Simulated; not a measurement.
# B2GdRh6Ti, PBE: a self-consistent calculation at fixed positions

Program: an electronic-structure code (development build), plane waves with its own PAW datasets. The cell is a stack of two films. It was generated, and needn't be a real material.

## Input

Lengths are in Å, energies in eV and positions fractional. Keys for the starting density, mixing and convergence are left out.

```yaml
crystal:
  lattice:
    - [3.408557, -0.04581, 0.005074]
    - [-0.071404, 5.548704, 0.012386]
    - [0.011144, 0.017453, 7.52988]
  atoms:
    - { symbol: B, position: [0.224177, 0.113152, 0.039945] }
    - { symbol: B, position: [0.343224, 0.152207, 0.405288] }
    - { symbol: Gd, position: [0.254637, 0.651363, 0.216353] }
    - { symbol: Rh, position: [0.809017, 0.137857, 0.23575] }
    - { symbol: Rh, position: [0.861667, 0.894147, 0.497535] }
    - { symbol: Rh, position: [0.79212, 0.351063, 0.479384] }
    - { symbol: Ti, position: [0.680791, 0.436499, 0.940232] }
    - { symbol: Rh, position: [0.190497, 0.617129, 0.716623] }
    - { symbol: Rh, position: [0.628137, 0.911205, 0.944043] }
    - { symbol: Rh, position: [0.165752, 0.122402, 0.713636] }
kpoints:
  mp_grid: { grid: [5, 3, 3], shift: [0.5, 0.5, 0.5] }
magnetization:
  spin_polarized: false
scf:
  occupations: { method: fermi_dirac }
  lower_state_search: "off"
hamiltonian:
  pseudopotentials: { kind: paw }
  xc: pbe
basis:
  ecutwfc: 420
```

## Result

- Free energy: -50553.6046 eV per cell, -5055.3605 eV per atom (its zero depends on the PAW datasets)
- Energy extrapolated to zero smearing: -50553.1202 eV per cell
- Valence electrons: 138
- k-points at the start of the run: 23
- Spin: not polarised

Electrons near each atom are the smooth valence density's integral over a sphere (radii in Å: B 1.15, Gd 1.40, Rh 1.40, Ti 1.40). The spheres may overlap, only waves up to 11 Å⁻¹ are summed, and the values aren't ionic charges.

| Atom | Electrons |
|---|---|
| B 1 | 3.08 |
| B 2 | 3.27 |
| Gd 3 | 16.02 |
| Rh 4 | 17.17 |
| Rh 5 | 16.67 |
| Rh 6 | 16.91 |
| Ti 7 | 10.99 |
| Rh 8 | 16.27 |
| Rh 9 | 16.60 |
| Rh 10 | 16.48 |

Long-wave Fourier components of the smooth valence density, as its integral over the cell times exp(-iG·r), in electrons:

| h k l | d, Å | Re | Im |
|---|---|---|---|
| 0 0 1 | 7.530 | -7.98 | 4.15 |
| 0 1 0 | 5.547 | 9.64 | -1.73 |
| 0 1 1 | 4.476 | -3.15 | 6.91 |
| 0 1 -1 | 4.456 | 2.63 | 8.40 |
| 0 0 2 | 3.765 | -3.74 | 0.37 |
| 1 0 0 | 3.408 | 12.7 | 11.3 |
| 0 1 2 | 3.122 | 7.56 | 0.93 |
| 0 1 -2 | 3.108 | 2.19 | -1.57 |
| 1 0 1 | 3.108 | -6.79 | -0.90 |
| 1 0 -1 | 3.101 | -35.1 | -4.42 |
| 1 -1 0 | 2.938 | -12.5 | 16.7 |
| 1 1 0 | 2.870 | 19.4 | 7.58 |
| 0 2 0 | 2.774 | 4.83 | -8.17 |
| 1 -1 1 | 2.737 | 6.45 | 19.0 |

This state isn't known to be the ground state.
